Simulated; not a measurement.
# O6Ti2Co2, a composed functional +U: a self-consistent calculation at fixed positions

Program: an electronic-structure code (development build), plane waves with its own PAW datasets. The cell is a slab in vacuum. It was generated, and needn't be a real material.

## Input

Lengths are in Å, energies in eV and positions fractional. Keys for the starting density, mixing and convergence are left out.

```yaml
crystal:
  lattice:
    - [5.574472, 0.0, 0.0]
    - [-2.353725, 4.488497, 0.0]
    - [0.0, 0.0, 20.74126985]
  atoms:
    - { symbol: O, position: [0.673916, 0.432442, 0.42540163] }
    - { symbol: O, position: [0.788884, 0.073917, 0.51048221] }
    - { symbol: O, position: [0.883833, 0.518797, 0.59018903] }
    - { symbol: O, position: [0.54123, 0.238635, 0.54272546] }
    - { symbol: O, position: [0.441888, 0.603372, 0.45578975] }
    - { symbol: O, position: [0.600291, 0.787719, 0.58557028] }
    - { symbol: Ti, position: [0.524147, 0.051699, 0.45127331], spin: 1.0 }
    - { symbol: Ti, position: [0.700152, 0.626112, 0.51398924], spin: -1.0 }
    - { symbol: Co, position: [0.066408, 0.327757, 0.40981097], spin: 3.0 }
    - { symbol: Co, position: [0.157404, 0.361951, 0.55570529], spin: -3.0 }
kpoints:
  mp_grid: { grid: [4, 4, 1], shift: [0.0, 0.5, 0.0] }
magnetization:
  spin_polarized: true
scf:
  occupations: { method: fermi_dirac }
hamiltonian:
  pseudopotentials: { kind: paw }
  xc: { exchange: r2scan, correlation: pbe }
  hubbard:
    projectors: all-electron-ortho-atomic
    sites:
      - { species: Co, l: d, u_eff: 1.42 }
      - { species: Ti, l: d, u_eff: 4.96 }
efield:
  axis: 3
  dipole_correction: true
basis:
  ecutwfc: 500
```

## Result

- Free energy: -18665.1927 eV per cell, -1866.5193 eV per atom (its zero depends on the PAW datasets)
- Energy extrapolated to zero smearing: -18665.1895 eV per cell
- Valence electrons: 94
- k-points at the start of the run: 8
- Spin: collinear
- Total spin moment of the cell: about -2.0 μB

Electrons near each atom are the smooth valence density's integral over a sphere (radii in Å: O 0.95, Ti 1.40, Co 1.39). The spheres may overlap, only waves up to 11 Å⁻¹ are summed, and the values aren't ionic charges. The spin moments are the program's own, from other spheres that don't overlap.

| Atom | Electrons | Spin moment, μB |
|---|---|---|
| O 1 | 5.77 | -0.08 |
| O 2 | 5.75 | -0.14 |
| O 3 | 5.43 | -0.84 |
| O 4 | 5.69 | -0.25 |
| O 5 | 5.80 | -0.06 |
| O 6 | 5.46 | -0.76 |
| Ti 7 | 11.62 | 0.58 |
| Ti 8 | 12.04 | 0.10 |
| Co 9 | 15.96 | 1.84 |
| Co 10 | 15.76 | -2.59 |

Long-wave Fourier components of the smooth valence density, as the integral over the cell of the density times exp(-iG·r), in electrons:

| h k l | d, Å | Re | Im |
|---|---|---|---|
| 0 0 1 | 20.741 | -86.0 | -1.78 |
| 0 0 2 | 10.371 | 64.5 | 2.35 |
| 0 0 3 | 6.914 | -35.7 | -1.05 |
| 0 0 4 | 5.185 | 7.42 | -1.99 |
| 1 0 0 | 4.937 | -2.64 | 8.80 |
| 1 0 1 | 4.803 | 2.11 | -9.57 |
| 1 0 -1 | 4.803 | 6.04 | -7.77 |
| 1 -1 0 | 4.529 | 0.81 | 23.0 |
| 0 1 0 | 4.489 | -22.1 | -21.3 |
| 1 0 2 | 4.458 | -4.99 | 8.83 |
| 1 0 -2 | 4.458 | -10.4 | 7.93 |
| 1 -1 1 | 4.425 | 1.09 | -17.5 |
| 1 -1 -1 | 4.425 | -3.69 | -23.3 |
| 0 1 1 | 4.387 | 13.2 | 18.1 |

This state isn't known to be the ground state.
